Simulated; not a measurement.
# Sb2Eu2Mn2F2, revPBE: a self-consistent calculation at fixed positions

Program: an electronic-structure code (development build), plane waves with its own PAW datasets. The cell matches entry 1548554 of the Crystallography Open Database, at 1.039 times its volume per atom.

## Input

Lengths are in Å, energies in eV and positions fractional. Keys for the starting density, mixing and convergence are left out.

```yaml
crystal:
  lattice:
    - [4.367624, 0.0, 0.0]
    - [0.0, 4.367624, 0.0]
    - [0.0, 0.0, 9.55722]
  atoms:
    - { symbol: Sb, position: [0.0, 0.5, 0.31903] }
    - { symbol: Sb, position: [0.5, 0.0, 0.68097] }
    - { symbol: Eu, position: [0.5, 0.0, 0.13954] }
    - { symbol: Eu, position: [0.0, 0.5, 0.86046] }
    - { symbol: Mn, position: [0.0, 0.0, 0.5] }
    - { symbol: Mn, position: [0.5, 0.5, 0.5] }
    - { symbol: F, position: [0.5, 0.5, 0.0] }
    - { symbol: F, position: [0.0, 0.0, 0.0] }
kpoints:
  mp_grid: { grid: [4, 4, 2], shift: [0.0, 0.0, 0.0] }
magnetization:
  spin_polarized: false
scf:
  occupations: { method: methfessel_paxton, width: 0.2225 }
  lower_state_search: "off"
hamiltonian:
  pseudopotentials: { kind: paw }
  xc: revpbe
basis:
  ecutwfc: 420
```

## Result

- Free energy: -39943.9220 eV per cell, -4992.9903 eV per atom (its zero depends on the PAW datasets)
- Energy extrapolated to zero smearing: -39943.8504 eV per cell
- Valence electrons: 108
- k-points at the start of the run: 12
- Spin: not polarised

Electrons near each atom are the smooth valence density's integral over a sphere (radii in Å: Sb 1.40, Eu 1.40, Mn 1.40, F 0.96). The spheres may overlap, only waves up to 11 Å⁻¹ are summed, and the values aren't ionic charges.

| Atom | Electrons |
|---|---|
| Sb 1 | 13.16 |
| Sb 2 | 13.16 |
| Eu 3 | 14.66 |
| Eu 4 | 14.66 |
| Mn 5 | 14.12 |
| Mn 6 | 14.12 |
| F 7 | 6.71 |
| F 8 | 6.71 |

Long-wave Fourier components of the smooth valence density, as its integral over the cell times exp(-iG·r), in electrons:

| h k l | d, Å | Re | Im |
|---|---|---|---|
| 0 0 1 | 9.557 | -6.90 | 0.00 |
| 0 0 2 | 4.779 | 18.1 | 0.00 |
| 0 1 1 | 3.973 | 0.00 | 1.49 |
| 0 1 -1 | 3.973 | 0.00 | -1.49 |
| 1 0 1 | 3.973 | 0.00 | -1.49 |
| 1 0 -1 | 3.973 | 0.00 | 1.49 |
| 0 1 2 | 3.224 | 0.00 | -34.4 |
| 0 1 -2 | 3.224 | 0.00 | 34.4 |
| 1 0 2 | 3.224 | 0.00 | 34.4 |
| 1 0 -2 | 3.224 | 0.00 | -34.4 |
| 0 0 3 | 3.186 | -9.97 | 0.00 |
| 1 1 0 | 3.088 | -5.80 | 0.00 |
| 1 -1 0 | 3.088 | -5.80 | 0.00 |
| 1 1 1 | 2.939 | -14.4 | 0.00 |

A later search on this cell and these settings reached a state 15 meV per atom lower, so the state above isn't the ground state.
